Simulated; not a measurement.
# B4Pd4Ir4, r2SCAN: a self-consistent calculation at fixed positions

Program: an electronic-structure code (development build), plane waves with its own PAW datasets. The cell is strained, with displaced atoms. It was generated, and needn't be a real material.

## Input

Lengths are in Å, energies in eV and positions fractional. Keys for the starting density, mixing and convergence are left out.

```yaml
crystal:
  lattice:
    - [-0.007703, 4.343471, 3.317214]
    - [-0.056025, -4.312025, 3.275557]
    - [5.046206, 0.012184, -3.345141]
  atoms:
    - { symbol: B, position: [0.710176, 0.321461, 0.989585] }
    - { symbol: B, position: [0.336998, 0.74297, 0.022054] }
    - { symbol: B, position: [0.473816, 0.592363, 0.523128] }
    - { symbol: B, position: [0.032757, 0.940228, 0.45125] }
    - { symbol: Pd, position: [0.865149, 0.51705, 0.717219] }
    - { symbol: Pd, position: [0.808565, 0.156783, 0.299488] }
    - { symbol: Pd, position: [0.897185, 0.065309, 0.761982] }
    - { symbol: Pd, position: [0.266381, 0.116636, 0.218559] }
    - { symbol: Ir, position: [0.660287, 0.6232, 0.246243] }
    - { symbol: Ir, position: [0.35707, 0.386787, 0.721727] }
    - { symbol: Ir, position: [0.10952, 0.593208, 0.235339] }
    - { symbol: Ir, position: [0.37282, 0.908185, 0.760486] }
kpoints:
  mp_grid: { grid: [4, 4, 4], shift: [0.5, 0.0, 0.0] }
magnetization:
  spin_polarized: false
scf:
  occupations: { method: gaussian, width: 0.1297 }
  lower_state_search: "off"
hamiltonian:
  pseudopotentials: { kind: paw }
  xc: r2scan
basis:
  ecutwfc: 500
```

## Result

- Free energy: -76366.0856 eV per cell, -6363.8405 eV per atom (its zero depends on the PAW datasets)
- Energy extrapolated to zero smearing: -76366.0656 eV per cell
- Valence electrons: 152
- k-points at the start of the run: 32
- Spin: not polarised

Electrons near each atom are the smooth valence density's integral over a sphere (radii in Å: B 1.15, Pd 1.40, Ir 1.40). The spheres may overlap, only waves up to 11 Å⁻¹ are summed, and the values aren't ionic charges.

| Atom | Electrons |
|---|---|
| B 1 | 3.67 |
| B 2 | 3.14 |
| B 3 | 3.26 |
| B 4 | 3.62 |
| Pd 5 | 17.59 |
| Pd 6 | 17.70 |
| Pd 7 | 17.58 |
| Pd 8 | 17.57 |
| Ir 9 | 16.69 |
| Ir 10 | 16.47 |
| Ir 11 | 16.61 |
| Ir 12 | 16.46 |

Long-wave Fourier components of the smooth valence density, as its integral over the cell times exp(-iG·r), in electrons:

| h k l | d, Å | Re | Im |
|---|---|---|---|
| 0 0 1 | 5.013 | -3.47 | -0.01 |
| 1 0 -1 | 4.681 | -4.17 | -3.26 |
| 0 1 -1 | 4.673 | 2.41 | 0.78 |
| 1 0 0 | 4.647 | 9.33 | 1.36 |
| 0 1 0 | 4.588 | -2.34 | -9.11 |
| 1 -1 0 | 4.327 | -1.33 | -1.15 |
| 1 1 -1 | 3.296 | -2.63 | -6.33 |
| 1 -1 1 | 3.294 | -4.88 | -4.32 |
| 1 -1 -1 | 3.258 | -0.16 | -1.76 |
| 0 1 -2 | 2.844 | -2.45 | -4.83 |
| 1 0 -2 | 2.833 | 1.72 | -3.62 |
| 1 0 1 | 2.811 | -2.14 | -7.01 |
| 0 1 1 | 2.787 | 2.96 | 1.99 |
| 1 1 -2 | 2.779 | 8.97 | -6.15 |

This state isn't known to be the ground state.
